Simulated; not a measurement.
# Sr2Fe2O4, r2SCAN +U: a self-consistent calculation at fixed positions

Program: an electronic-structure code (development build), plane waves with its own PAW datasets. The cell matches entry 4124111 of the Crystallography Open Database, at 0.968 times its volume per atom.

## Input

Lengths are in Å, energies in eV and positions fractional. Keys for the starting density, mixing and convergence are left out.

```yaml
crystal:
  lattice:
    - [3.94736469, 3.94736469, 0.0]
    - [3.94736469, -3.94736469, 0.0]
    - [0.0, 0.0, 3.43675814]
  atoms:
    - { symbol: Sr, position: [0.0, 0.5, 0.5], spin: 0.0 }
    - { symbol: Sr, position: [0.5, 0.0, 0.5], spin: 0.0 }
    - { symbol: Fe, position: [0.0, 0.0, 0.0], spin: 4.0 }
    - { symbol: Fe, position: [0.5, 0.5, 0.0], spin: -4.0 }
    - { symbol: O, position: [0.25, 0.25, 0.0], spin: 0.0 }
    - { symbol: O, position: [0.75, 0.75, 0.0], spin: 0.0 }
    - { symbol: O, position: [0.25, 0.75, 0.0], spin: 0.0 }
    - { symbol: O, position: [0.75, 0.25, 0.0], spin: 0.0 }
kpoints:
  mp_grid: { grid: [3, 3, 5], shift: [0.0, 0.0, 0.0] }
magnetization:
  spin_polarized: true
scf:
  occupations: { method: cold, width: 0.2123 }
hamiltonian:
  pseudopotentials: { kind: paw }
  xc: r2scan
  hubbard:
    projectors: all-electron-ortho-atomic
    sites: [{ species: Fe, l: d, u: 6.45, j: 0.96 }]
basis:
  ecutwfc: 500
```

## Result

- Free energy: -18360.9131 eV per cell, -2295.1141 eV per atom (its zero depends on the PAW datasets)
- Energy extrapolated to zero smearing: -18360.9131 eV per cell
- Valence electrons: 76
- k-points at the start of the run: 9
- Spin: collinear
- Total spin moment of the cell: about 0.0 μB

Electrons near each atom are the smooth valence density's integral over a sphere (radii in Å: Sr 1.40, Fe 1.40, O 0.95). The spheres may overlap, only waves up to 11 Å⁻¹ are summed, and the values aren't ionic charges. The spin moments are the program's own, from other spheres that don't overlap.

| Atom | Electrons | Spin moment, μB |
|---|---|---|
| Sr 1 | 8.14 | 0.00 |
| Sr 2 | 8.14 | 0.00 |
| Fe 3 | 15.81 | 3.34 |
| Fe 4 | 15.81 | -3.34 |
| O 5 | 5.77 | 0.00 |
| O 6 | 5.77 | 0.00 |
| O 7 | 5.77 | 0.00 |
| O 8 | 5.77 | 0.00 |

Long-wave Fourier components of the smooth valence density, as its integral over the cell times exp(-iG·r), in electrons:

| h k l | d, Å | Re | Im |
|---|---|---|---|
| 1 -1 0 | 3.947 | 13.2 | 0.00 |
| 1 1 0 | 3.947 | 13.2 | 0.00 |
| 0 0 1 | 3.437 | 33.1 | 0.00 |
| 0 2 0 | 2.791 | 12.8 | 0.00 |
| 2 0 0 | 2.791 | 12.8 | 0.00 |
| 1 1 1 | 2.592 | 28.3 | 0.00 |
| 1 1 -1 | 2.592 | 28.3 | 0.00 |
| 1 -1 1 | 2.592 | 28.3 | 0.00 |
| 1 -1 -1 | 2.592 | 28.3 | 0.00 |
| 0 2 1 | 2.167 | -1.05 | 0.00 |
| 0 2 -1 | 2.167 | -1.05 | 0.00 |
| 2 0 1 | 2.167 | -1.05 | 0.00 |
| 2 0 -1 | 2.167 | -1.05 | 0.00 |
| 2 -2 0 | 1.974 | 33.4 | 0.00 |

This state isn't known to be the ground state.
